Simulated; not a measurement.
# O6Cu3LuBa2, a composed functional: a self-consistent calculation at fixed positions

Program: an electronic-structure code (development build), plane waves with its own PAW datasets. The cell is strained, with displaced atoms. It was generated, and needn't be a real material.

## Input

Lengths are in Å, energies in eV and positions fractional. Keys for the starting density, mixing and convergence are left out.

```yaml
crystal:
  lattice:
    - [3.823591, 0.000415, -0.016348]
    - [0.000415, 3.856545, 0.05879]
    - [-0.050411, 0.181288, 11.63283]
  atoms:
    - { symbol: O, position: [0.030471, 0.984218, 0.146718] }
    - { symbol: O, position: [0.049073, 0.031414, 0.851565] }
    - { symbol: Cu, position: [0.057254, 0.952623, 0.373681] }
    - { symbol: Cu, position: [0.98865, 0.953646, 0.635253] }
    - { symbol: Lu, position: [0.480757, 0.492209, 0.506463] }
    - { symbol: Ba, position: [0.522593, 0.478307, 0.196277] }
    - { symbol: Ba, position: [0.540927, 0.519118, 0.814558] }
    - { symbol: Cu, position: [0.975594, 0.975323, 0.995527] }
    - { symbol: O, position: [0.98983, 0.496167, 0.379279] }
    - { symbol: O, position: [0.516014, 0.05881, 0.377911] }
    - { symbol: O, position: [0.058131, 0.546439, 0.61186] }
    - { symbol: O, position: [0.501507, 0.953472, 0.609748] }
kpoints:
  mp_grid: { grid: [5, 5, 2], shift: [0.5, 0.5, 0.0] }
magnetization:
  spin_polarized: false
scf:
  occupations: { method: fermi_dirac }
  lower_state_search: "off"
hamiltonian:
  pseudopotentials: { kind: paw }
  xc: { exchange: r2scan, correlation: pbe }
basis:
  ecutwfc: 500
```

## Result

- Free energy: -49979.8700 eV per cell, -4164.9892 eV per atom (its zero depends on the PAW datasets)
- Energy extrapolated to zero smearing: -49979.8199 eV per cell
- Valence electrons: 138
- k-points at the start of the run: 26
- Spin: not polarised

Electrons near each atom are the smooth valence density's integral over a sphere (radii in Å: O 0.95, Cu 1.40, Lu 1.40, Ba 1.40). The spheres may overlap, only waves up to 11 Å⁻¹ are summed, and the values aren't ionic charges.

| Atom | Electrons |
|---|---|
| O 1 | 5.71 |
| O 2 | 5.77 |
| Cu 3 | 19.45 |
| Cu 4 | 19.86 |
| Lu 5 | 23.16 |
| Ba 6 | 7.40 |
| Ba 7 | 7.42 |
| Cu 8 | 19.61 |
| O 9 | 5.76 |
| O 10 | 5.77 |
| O 11 | 5.94 |
| O 12 | 5.79 |

Long-wave Fourier components of the smooth valence density, as its integral over the cell times exp(-iG·r), in electrons:

| h k l | d, Å | Re | Im |
|---|---|---|---|
| 0 0 1 | 11.628 | -34.7 | 1.39 |
| 0 0 2 | 5.814 | 25.6 | 0.16 |
| 0 0 3 | 3.876 | 14.3 | 3.57 |
| 0 1 0 | 3.855 | 26.8 | 11.2 |
| 1 0 0 | 3.824 | 27.1 | -5.88 |
| 0 1 1 | 3.693 | 13.8 | -3.40 |
| 1 0 -1 | 3.642 | 19.7 | 6.78 |
| 0 1 -1 | 3.626 | 20.3 | -4.43 |
| 1 0 1 | 3.623 | 13.7 | 8.70 |
| 0 1 2 | 3.260 | 2.93 | 3.08 |
| 1 0 -2 | 3.207 | -5.88 | -1.85 |
| 1 0 2 | 3.182 | 1.54 | 0.73 |
| 0 1 -2 | 3.168 | -6.96 | -0.14 |
| 0 0 4 | 2.907 | -21.3 | -0.47 |

This state isn't known to be the ground state.
